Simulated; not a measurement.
# Sb4As2S4, a composed functional: a self-consistent calculation at fixed positions

Program: an electronic-structure code (development build), plane waves with its own PAW datasets. The cell is strained, with displaced atoms. It was generated, and needn't be a real material.

## Input

Lengths are in Å, energies in eV and positions fractional. Keys for the starting density, mixing and convergence are left out.

```yaml
crystal:
  lattice:
    - [0.001964, 4.020743, -0.033319]
    - [5.586556, -2.007704, -0.043352]
    - [0.078085, 2.105422, -11.741132]
  atoms:
    - { symbol: Sb, position: [0.969501, 0.747859, 0.82952] }
    - { symbol: Sb, position: [0.021183, 0.252537, 0.165105] }
    - { symbol: Sb, position: [0.781505, 0.216307, 0.604468] }
    - { symbol: Sb, position: [0.183733, 0.781805, 0.398265] }
    - { symbol: As, position: [0.373184, 0.786211, 0.980088] }
    - { symbol: As, position: [0.549489, 0.215534, 0.009891] }
    - { symbol: S, position: [0.24738, 0.219077, 0.746483] }
    - { symbol: S, position: [0.860162, 0.796664, 0.223233] }
    - { symbol: S, position: [0.587535, 0.758863, 0.585525] }
    - { symbol: S, position: [0.429533, 0.181361, 0.407987] }
kpoints:
  mp_grid: { grid: [5, 3, 2], shift: [0.5, 0.0, 0.0] }
magnetization:
  spin_polarized: false
scf:
  occupations: { method: fermi_dirac }
  lower_state_search: "off"
hamiltonian:
  pseudopotentials: { kind: paw }
  xc: { exchange: { slater: 0.61, rpbe: 0.39 }, correlation: pbe }
basis:
  ecutwfc: 420
```

## Result

- Free energy: -38512.1234 eV per cell, -3851.2123 eV per atom (its zero depends on the PAW datasets)
- Energy extrapolated to zero smearing: -38512.1092 eV per cell
- Valence electrons: 114
- k-points at the start of the run: 16
- Spin: not polarised

Electrons near each atom are the smooth valence density's integral over a sphere (radii in Å: Sb 1.40, As 1.40, S 1.32). The spheres may overlap, only waves up to 11 Å⁻¹ are summed, and the values aren't ionic charges.

| Atom | Electrons |
|---|---|
| Sb 1 | 12.93 |
| Sb 2 | 12.93 |
| Sb 3 | 12.90 |
| Sb 4 | 13.01 |
| As 5 | 13.97 |
| As 6 | 13.95 |
| S 7 | 5.18 |
| S 8 | 5.11 |
| S 9 | 5.12 |
| S 10 | 5.32 |

Long-wave Fourier components of the smooth valence density, as its integral over the cell times exp(-iG·r), in electrons:

| h k l | d, Å | Re | Im |
|---|---|---|---|
| 0 0 1 | 11.722 | 11.4 | 1.20 |
| 0 0 2 | 5.861 | 14.8 | -0.53 |
| 0 1 0 | 5.587 | 15.0 | 0.38 |
| 0 1 1 | 5.078 | -5.12 | -1.24 |
| 0 1 -1 | 5.010 | 4.92 | 0.76 |
| 0 1 2 | 4.079 | -30.0 | 1.20 |
| 0 1 -2 | 4.010 | 40.6 | -1.03 |
| 0 0 3 | 3.907 | 7.90 | 0.43 |
| 1 0 1 | 3.748 | -17.0 | -7.93 |
| 1 -1 1 | 3.739 | 5.53 | -1.94 |
| 1 -1 0 | 3.728 | -21.8 | -8.00 |
| 1 0 0 | 3.723 | 3.93 | -3.90 |
| 1 0 2 | 3.434 | -9.49 | -3.69 |
| 1 -1 2 | 3.417 | 2.30 | -4.70 |

This state isn't known to be the ground state.
